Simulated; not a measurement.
# Ba2O6NaOs, r2SCAN: a self-consistent calculation at fixed positions

Program: an electronic-structure code (development build), plane waves with its own PAW datasets. The cell is strained, with displaced atoms. It was generated, and needn't be a real material.

## Input

Lengths are in Å, energies in eV and positions fractional. Keys for the starting density, mixing and convergence are left out.

```yaml
crystal:
  lattice:
    - [-0.143166, 4.130484, 4.252316]
    - [4.142782, -0.024626, 4.133775]
    - [4.230896, 4.100057, -0.11274]
  atoms:
    - { symbol: Ba, position: [0.257136, 0.275639, 0.245064] }
    - { symbol: Ba, position: [0.765187, 0.734974, 0.731263] }
    - { symbol: O, position: [0.75745, 0.244197, 0.235472] }
    - { symbol: O, position: [0.207208, 0.754107, 0.24779] }
    - { symbol: O, position: [0.240323, 0.775505, 0.79266] }
    - { symbol: O, position: [0.767171, 0.236723, 0.777484] }
    - { symbol: O, position: [0.222743, 0.246741, 0.781943] }
    - { symbol: O, position: [0.831675, 0.727452, 0.220949] }
    - { symbol: Na, position: [0.504057, 0.526358, 0.472793] }
    - { symbol: Os, position: [0.022426, 0.997888, 0.966664] }
kpoints:
  mp_grid: { grid: [4, 4, 4], shift: [0.0, 0.5, 0.0] }
magnetization:
  spin_polarized: false
scf:
  occupations: { method: cold, width: 0.0211 }
  lower_state_search: "off"
hamiltonian:
  pseudopotentials: { kind: paw }
  xc: r2scan
basis:
  ecutwfc: 500
```

## Result

- Free energy: -28231.2500 eV per cell, -2823.1250 eV per atom (its zero depends on the PAW datasets)
- Energy extrapolated to zero smearing: -28231.2502 eV per cell
- Valence electrons: 81
- k-points at the start of the run: 32
- Spin: not polarised

Electrons near each atom are the smooth valence density's integral over a sphere (radii in Å: Ba 1.40, O 0.95, Na 1.40, Os 1.40). The spheres may overlap, only waves up to 11 Å⁻¹ are summed, and the values aren't ionic charges.

| Atom | Electrons |
|---|---|
| Ba 1 | 7.35 |
| Ba 2 | 7.33 |
| O 3 | 5.60 |
| O 4 | 5.70 |
| O 5 | 5.87 |
| O 6 | 5.70 |
| O 7 | 5.68 |
| O 8 | 5.68 |
| Na 9 | 8.58 |
| Os 10 | 16.07 |

Long-wave Fourier components of the smooth valence density, as the integral over the cell of the density times exp(-iG·r), in electrons:

| h k l | d, Å | Re | Im |
|---|---|---|---|
| 1 0 0 | 4.971 | 11.1 | -1.85 |
| 0 0 1 | 4.923 | 8.88 | 0.59 |
| 0 1 0 | 4.793 | 3.89 | 1.27 |
| 1 1 1 | 4.755 | 11.9 | 0.49 |
| 0 1 1 | 4.253 | 18.5 | 3.85 |
| 1 1 0 | 4.245 | 18.5 | -0.23 |
| 1 0 1 | 4.127 | 18.4 | -0.92 |
| 1 0 -1 | 3.090 | 14.4 | -3.55 |
| 1 -1 0 | 2.982 | 12.3 | -3.82 |
| 2 1 1 | 2.960 | 14.6 | -1.38 |
| 0 1 -1 | 2.958 | 12.6 | -6.11 |
| 1 1 2 | 2.943 | 13.6 | 5.15 |
| 1 2 1 | 2.926 | 12.8 | 1.58 |
| 1 -1 -1 | 2.606 | 2.83 | -3.84 |

This state isn't known to be the ground state.
